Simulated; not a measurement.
# Gd2Zn6Ge3, a composed functional: a self-consistent calculation at fixed positions

Program: an electronic-structure code (development build), plane waves with its own PAW datasets. The cell matches entry 1533566 of the Crystallography Open Database, at 0.985 times its volume per atom.

## Input

Lengths are in Å, energies in eV and positions fractional. Keys for the starting density, mixing and convergence are left out.

```yaml
crystal:
  lattice:
    - [3.777363, 6.542583, 0.0]
    - [-3.777363, 6.542583, 0.0]
    - [0.0, 0.0, 4.008713]
  atoms:
    - { symbol: Gd, position: [0.3333, 0.3334, 0.0] }
    - { symbol: Gd, position: [0.6667, 0.6666, 0.0] }
    - { symbol: Zn, position: [0.7128, 0.2872, 0.5] }
    - { symbol: Zn, position: [0.2872, 0.0, 0.5] }
    - { symbol: Zn, position: [0.0, 0.7128, 0.5] }
    - { symbol: Ge, position: [0.3871, 0.6129, 0.5] }
    - { symbol: Ge, position: [0.6129, 0.0, 0.5] }
    - { symbol: Ge, position: [0.0, 0.3871, 0.5] }
    - { symbol: Zn, position: [0.1916, 0.8084, 0.0] }
    - { symbol: Zn, position: [0.8084, 0.0, 0.0] }
    - { symbol: Zn, position: [0.0, 0.1916, 0.0] }
kpoints:
  mp_grid: { grid: [3, 3, 5], shift: [0.0, 0.0, 0.5] }
magnetization:
  spin_polarized: false
scf:
  occupations: { method: gaussian, width: 0.1318 }
  lower_state_search: "off"
hamiltonian:
  pseudopotentials: { kind: paw }
  xc: { exchange: rpw86, correlation: lda }
basis:
  ecutwfc: 420
```

## Result

- Free energy: -52304.0434 eV per cell, -4754.9130 eV per atom (its zero depends on the PAW datasets)
- Energy extrapolated to zero smearing: -52303.9431 eV per cell
- Valence electrons: 150
- k-points at the start of the run: 12
- Spin: not polarised

Electrons near each atom are the smooth valence density's integral over a sphere (radii in Å: Gd 1.40, Zn 1.40, Ge 1.40). The spheres may overlap, only waves up to 11 Å⁻¹ are summed, and the values aren't ionic charges.

| Atom | Electrons |
|---|---|
| Gd 1 | 15.92 |
| Gd 2 | 15.92 |
| Zn 3 | 11.40 |
| Zn 4 | 11.40 |
| Zn 5 | 11.40 |
| Ge 6 | 13.22 |
| Ge 7 | 13.22 |
| Ge 8 | 13.22 |
| Zn 9 | 11.51 |
| Zn 10 | 11.51 |
| Zn 11 | 11.51 |

Long-wave Fourier components of the smooth valence density, as its integral over the cell times exp(-iG·r), in electrons:

| h k l | d, Å | Re | Im |
|---|---|---|---|
| 0 1 0 | 6.543 | 2.46 | 0.00 |
| 1 1 0 | 6.543 | 2.47 | 0.00 |
| 1 0 0 | 6.543 | 2.47 | 0.00 |
| 0 0 1 | 4.009 | -7.77 | 0.00 |
| 1 2 0 | 3.777 | -3.07 | 13.8 |
| 1 -1 0 | 3.777 | -3.07 | 13.8 |
| 2 1 0 | 3.777 | -3.07 | -13.8 |
| 0 1 1 | 3.418 | 4.52 | 0.00 |
| 0 1 -1 | 3.418 | 4.52 | 0.00 |
| 1 1 1 | 3.418 | 4.53 | 0.00 |
| 1 1 -1 | 3.418 | 4.53 | 0.00 |
| 1 0 1 | 3.418 | 4.53 | 0.00 |
| 1 0 -1 | 3.418 | 4.53 | 0.00 |
| 0 2 0 | 3.271 | -9.23 | 0.00 |

A later search on this cell and these settings reached a state 51 meV per atom lower, so the state above isn't the ground state.
